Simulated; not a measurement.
# SnSe4Cu2Hg, PBE: a self-consistent calculation at fixed positions

Program: an electronic-structure code (development build), plane waves with its own PAW datasets. The cell is strained, with displaced atoms. It was generated, and needn't be a real material.

## Input

Lengths are in Å, energies in eV and positions fractional. Keys for the starting density, mixing and convergence are left out.

```yaml
crystal:
  lattice:
    - [-0.016578, 5.902046, -0.110585]
    - [5.964734, -0.016578, -0.072876]
    - [3.045455, 3.051046, -5.747189]
  atoms:
    - { symbol: Sn, position: [0.507953, 0.495938, 0.994554] }
    - { symbol: Se, position: [0.412056, 0.395765, 0.720076] }
    - { symbol: Se, position: [0.600698, 0.085669, 0.293265] }
    - { symbol: Se, position: [0.862114, 0.870575, 0.734509] }
    - { symbol: Se, position: [0.126524, 0.619608, 0.263066] }
    - { symbol: Cu, position: [0.750261, 0.254813, 0.509913] }
    - { symbol: Cu, position: [0.288528, 0.760284, 0.500559] }
    - { symbol: Hg, position: [0.014461, 0.019146, 0.982221] }
kpoints:
  mp_grid: { grid: [4, 4, 3], shift: [0.0, 0.5, 0.0] }
magnetization:
  spin_polarized: false
scf:
  occupations: { method: fermi_dirac }
  lower_state_search: "off"
hamiltonian:
  pseudopotentials: { kind: paw }
  xc: pbe
basis:
  ecutwfc: 420
```

## Result

- Free energy: -54965.6910 eV per cell, -6870.7114 eV per atom (its zero depends on the PAW datasets)
- Energy extrapolated to zero smearing: -54965.6832 eV per cell
- Valence electrons: 136
- k-points at the start of the run: 24
- Spin: not polarised

Electrons near each atom are the smooth valence density's integral over a sphere (radii in Å: Sn 1.40, Se 1.40, Cu 1.40, Hg 1.40). The spheres may overlap, only waves up to 11 Å⁻¹ are summed, and the values aren't ionic charges.

| Atom | Electrons |
|---|---|
| Sn 1 | 12.32 |
| Se 2 | 15.20 |
| Se 3 | 15.26 |
| Se 4 | 15.15 |
| Se 5 | 15.06 |
| Cu 6 | 18.57 |
| Cu 7 | 18.76 |
| Hg 8 | 18.61 |

Long-wave Fourier components of the smooth valence density, as its integral over the cell times exp(-iG·r), in electrons:

| h k l | d, Å | Re | Im |
|---|---|---|---|
| 0 0 1 | 5.651 | -15.1 | 3.66 |
| 0 1 1 | 5.329 | 5.67 | -1.77 |
| 1 0 1 | 5.313 | 6.88 | -2.58 |
| 0 1 0 | 5.221 | 6.40 | 1.67 |
| 1 0 0 | 5.150 | -2.83 | 1.13 |
| 1 -1 0 | 4.207 | -7.07 | 3.27 |
| 1 1 1 | 4.181 | -6.15 | 5.63 |
| 1 1 2 | 3.435 | 53.0 | -53.0 |
| 1 -1 1 | 3.390 | 55.7 | 44.1 |
| 1 -1 -1 | 3.359 | 51.2 | -49.2 |
| 1 1 0 | 3.292 | 49.4 | 36.2 |
| 1 0 2 | 3.231 | 1.86 | -0.07 |
| 0 1 2 | 3.222 | 4.76 | 1.84 |
| 0 1 -1 | 3.150 | 1.18 | 0.69 |

This state isn't known to be the ground state.
